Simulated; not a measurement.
# Pr2In2S4O2, r2SCAN: a self-consistent calculation at fixed positions

Program: an electronic-structure code (development build), plane waves with its own PAW datasets. The cell is disordered. It was generated, and needn't be a real material.

## Input

Lengths are in Å, energies in eV and positions fractional. Keys for the starting density, mixing and convergence are left out.

```yaml
crystal:
  lattice:
    - [5.36271, -0.111105, 0.355136]
    - [-0.942208, 5.80599, 1.527411]
    - [0.501298, 0.48639, 7.282799]
  atoms:
    - { symbol: Pr, position: [0.574266, 0.109468, 0.117112] }
    - { symbol: Pr, position: [0.090183, 0.978391, 0.808373] }
    - { symbol: In, position: [0.168064, 0.437615, 0.96206] }
    - { symbol: In, position: [0.651229, 0.241103, 0.51873] }
    - { symbol: S, position: [0.618101, 0.558908, 0.70533] }
    - { symbol: S, position: [0.439494, 0.562888, 0.270607] }
    - { symbol: S, position: [0.838427, 0.726681, 0.349674] }
    - { symbol: S, position: [0.061103, 0.094094, 0.374193] }
    - { symbol: O, position: [0.030898, 0.464519, 0.281422] }
    - { symbol: O, position: [0.430025, 0.795429, 0.505035] }
kpoints:
  mp_grid: { grid: [4, 3, 3], shift: [0.0, 0.5, 0.0] }
magnetization:
  spin_polarized: false
scf:
  occupations: { method: fermi_dirac }
  lower_state_search: standard
hamiltonian:
  pseudopotentials: { kind: paw }
  xc: r2scan
basis:
  ecutwfc: 500
```

## Result

- Free energy: -29874.3872 eV per cell, -2987.4387 eV per atom (its zero depends on the PAW datasets)
- Energy extrapolated to zero smearing: -29874.0040 eV per cell
- Valence electrons: 88
- k-points at the start of the run: 19
- Spin: not polarised

Electrons near each atom are the smooth valence density's integral over a sphere (radii in Å: Pr 1.40, In 1.40, S 1.32, O 0.95). The spheres may overlap, only waves up to 11 Å⁻¹ are summed, and the values aren't ionic charges.

| Atom | Electrons |
|---|---|
| Pr 1 | 10.33 |
| Pr 2 | 10.33 |
| In 3 | 11.46 |
| In 4 | 11.41 |
| S 5 | 5.16 |
| S 6 | 5.18 |
| S 7 | 5.20 |
| S 8 | 5.26 |
| O 9 | 5.51 |
| O 10 | 5.41 |

Long-wave Fourier components of the smooth valence density, as its integral over the cell times exp(-iG·r), in electrons:

| h k l | d, Å | Re | Im |
|---|---|---|---|
| 0 0 1 | 6.843 | -4.06 | -6.45 |
| 0 1 0 | 5.662 | -1.59 | -10.1 |
| 0 1 1 | 5.311 | -4.88 | 0.57 |
| 1 0 0 | 5.210 | -2.04 | -1.35 |
| 1 0 1 | 4.591 | 13.1 | -10.8 |
| 1 -1 0 | 4.311 | -5.80 | 3.01 |
| 1 -1 -1 | 3.811 | -3.84 | -1.79 |
| 1 0 -1 | 3.808 | 4.44 | -15.3 |
| 0 1 -1 | 3.789 | -1.04 | -7.57 |
| 1 1 1 | 3.633 | -6.42 | 21.3 |
| 1 -1 1 | 3.503 | 8.19 | 15.4 |
| 1 1 0 | 3.487 | 2.89 | 4.62 |
| 0 1 2 | 3.483 | -5.19 | -13.2 |
| 0 0 2 | 3.421 | 5.04 | 6.47 |

This state isn't known to be the ground state.
